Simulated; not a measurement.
# Au2Se4Na2, a composed functional: a self-consistent calculation at fixed positions

Program: an electronic-structure code (development build), plane waves with its own PAW datasets. The cell is a known structure type with other elements put in, at an estimated volume. It was generated, and needn't be a real material.

## Input

Lengths are in Å, energies in eV and positions fractional. Keys for the starting density, mixing and convergence are left out.

```yaml
crystal:
  lattice:
    - [7.241781, 0.0, 0.0]
    - [0.0, 7.241781, 0.0]
    - [0.0, 0.0, 3.447348]
  atoms:
    - { symbol: Au, position: [0.5, 0.0, 0.0] }
    - { symbol: Au, position: [0.0, 0.5, 0.0] }
    - { symbol: Se, position: [0.347, 0.1528, 0.5] }
    - { symbol: Se, position: [0.8472, 0.347, 0.5] }
    - { symbol: Se, position: [0.653, 0.8472, 0.5] }
    - { symbol: Se, position: [0.1528, 0.653, 0.5] }
    - { symbol: Na, position: [0.0, 0.0, 0.0] }
    - { symbol: Na, position: [0.5, 0.5, 0.0] }
kpoints:
  mp_grid: { grid: [2, 2, 3], shift: [0, 0, 0] }
magnetization:
  spin_polarized: false
scf:
  occupations: { method: methfessel_paxton, width: 0.0147 }
hamiltonian:
  pseudopotentials: { kind: paw }
  xc:
    exchange: pbe
    correlation: pbe
    exx: { coeff: 0.44, omega: 0.139 }
basis:
  ecutwfc: 420
```

## Result

The hybrid ran on the mesh above. Its free energy and density were then corrected to a 3×3×5 mesh, by adding the change that a PBE run showed between the two meshes.

- Free energy: -51172.4738 eV per cell, -6396.5592 eV per atom (its zero depends on the PAW datasets)
- Valence electrons: 120
- k-points at the start of the run: 6
- Spin: not polarised

Electrons near each atom are the smooth valence density's integral over a sphere (radii in Å: Au 1.40, Se 1.40, Na 1.40). The spheres may overlap, only waves up to 11 Å⁻¹ are summed, and the values aren't ionic charges.

| Atom | Electrons |
|---|---|
| Au 1 | 18.36 |
| Au 2 | 18.36 |
| Se 3 | 15.35 |
| Se 4 | 15.35 |
| Se 5 | 15.35 |
| Se 6 | 15.35 |
| Na 7 | 8.16 |
| Na 8 | 8.17 |

Long-wave Fourier components of the smooth valence density, as the integral over the cell of the density times exp(-iG·r), in electrons:

| h k l | d, Å | Re | Im |
|---|---|---|---|
| 0 1 0 | 7.242 | 0.03 | 0.00 |
| 1 0 0 | 7.242 | 0.03 | 0.00 |
| 1 1 0 | 5.121 | -34.2 | 0.00 |
| 1 -1 0 | 5.121 | -34.2 | 0.00 |
| 0 2 0 | 3.621 | 24.4 | 0.00 |
| 2 0 0 | 3.621 | 24.4 | 0.00 |
| 0 0 1 | 3.447 | -7.75 | 0.00 |
| 1 2 0 | 3.239 | -35.1 | 0.00 |
| 1 -2 0 | 3.239 | 35.0 | 0.00 |
| 2 1 0 | 3.239 | 35.0 | 0.00 |
| 2 -1 0 | 3.239 | -35.1 | 0.00 |
| 0 1 1 | 3.113 | -0.02 | 0.00 |
| 0 1 -1 | 3.113 | -0.02 | 0.00 |
| 1 0 1 | 3.113 | -0.02 | 0.00 |

This state isn't known to be the ground state.
